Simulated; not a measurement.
# B4Tb2Co2, PBE +U: a self-consistent calculation at fixed positions

Program: an electronic-structure code (development build), plane waves with its own PAW datasets. The cell is a known structure type with other elements put in, at an estimated volume. It was generated, and needn't be a real material.

## Input

Lengths are in Å, energies in eV and positions fractional. Keys for the starting density, mixing and convergence are left out.

```yaml
crystal:
  lattice:
    - [3.68084634, 0.0, 0.0]
    - [1.84042367, -7.415435, 0.0]
    - [0.0, 0.0, -3.61799614]
  atoms:
    - { symbol: B, position: [0.2638, 0.4724, 0.25] }
    - { symbol: B, position: [0.7362, 0.5276, 0.75] }
    - { symbol: Tb, position: [0.1117, 0.7766, 0.75] }
    - { symbol: Tb, position: [0.8883, 0.2234, 0.25] }
    - { symbol: B, position: [0.4456, 0.1088, 0.75] }
    - { symbol: B, position: [0.5544, 0.8912, 0.25] }
    - { symbol: Co, position: [0.6827, 0.6346, 0.25] }
    - { symbol: Co, position: [0.3173, 0.3654, 0.75] }
kpoints:
  mp_grid: { grid: [5, 3, 5], shift: [0.0, 0.5, 0.0] }
magnetization:
  spin_polarized: true
scf:
  occupations: { method: fermi_dirac, width: 0.0488 }
hamiltonian:
  pseudopotentials: { kind: paw }
  xc: pbe
  hubbard:
    projectors: all-electron-ortho-atomic
    sites:
      - { species: Co, l: d, u_eff: 2.31 }
      - { species: Tb, l: f, u_eff: 2.99 }
basis:
  ecutwfc: 420
```

## Result

- Free energy: -30759.5618 eV per cell, -3844.9452 eV per atom (its zero depends on the PAW datasets)
- Energy extrapolated to zero smearing: -30759.5411 eV per cell
- Valence electrons: 84
- k-points at the start of the run: 24
- Spin: collinear
- Total spin moment of the cell: about 12.6 μB

Electrons near each atom are the smooth valence density's integral over a sphere (radii in Å: B 1.15, Tb 1.40, Co 1.39). The spheres may overlap, only waves up to 11 Å⁻¹ are summed, and the values aren't ionic charges. The spin moments are the program's own, from other spheres that don't overlap.

| Atom | Electrons | Spin moment, μB |
|---|---|---|
| B 1 | 2.92 | 0.00 |
| B 2 | 2.92 | 0.00 |
| Tb 3 | 16.92 | 5.99 |
| Tb 4 | 16.92 | 5.99 |
| B 5 | 2.68 | 0.00 |
| B 6 | 2.68 | 0.00 |
| Co 7 | 17.67 | 0.12 |
| Co 8 | 17.67 | 0.12 |

Long-wave Fourier components of the smooth valence density, as its integral over the cell times exp(-iG·r), in electrons:

| h k l | d, Å | Re | Im |
|---|---|---|---|
| 0 1 0 | 7.415 | -16.7 | 0.00 |
| 0 2 0 | 3.708 | -24.6 | 0.00 |
| 1 0 0 | 3.572 | 5.02 | 0.00 |
| 1 1 0 | 3.572 | 5.02 | 0.00 |
| 0 1 1 | 3.252 | -2.96 | 0.00 |
| 0 1 -1 | 3.252 | 2.96 | 0.00 |
| 1 2 0 | 2.952 | 11.8 | 0.00 |
| 1 -1 0 | 2.952 | 11.8 | 0.00 |
| 0 2 1 | 2.589 | -26.9 | 0.00 |
| 0 2 -1 | 2.589 | 26.9 | 0.00 |
| 1 0 1 | 2.542 | 32.4 | 0.00 |
| 1 0 -1 | 2.542 | -32.4 | 0.00 |
| 1 1 1 | 2.542 | -32.4 | 0.00 |
| 1 1 -1 | 2.542 | 32.4 | 0.00 |

This state isn't known to be the ground state. An open f shell has many self-consistent states, and a run often ends in a higher one.
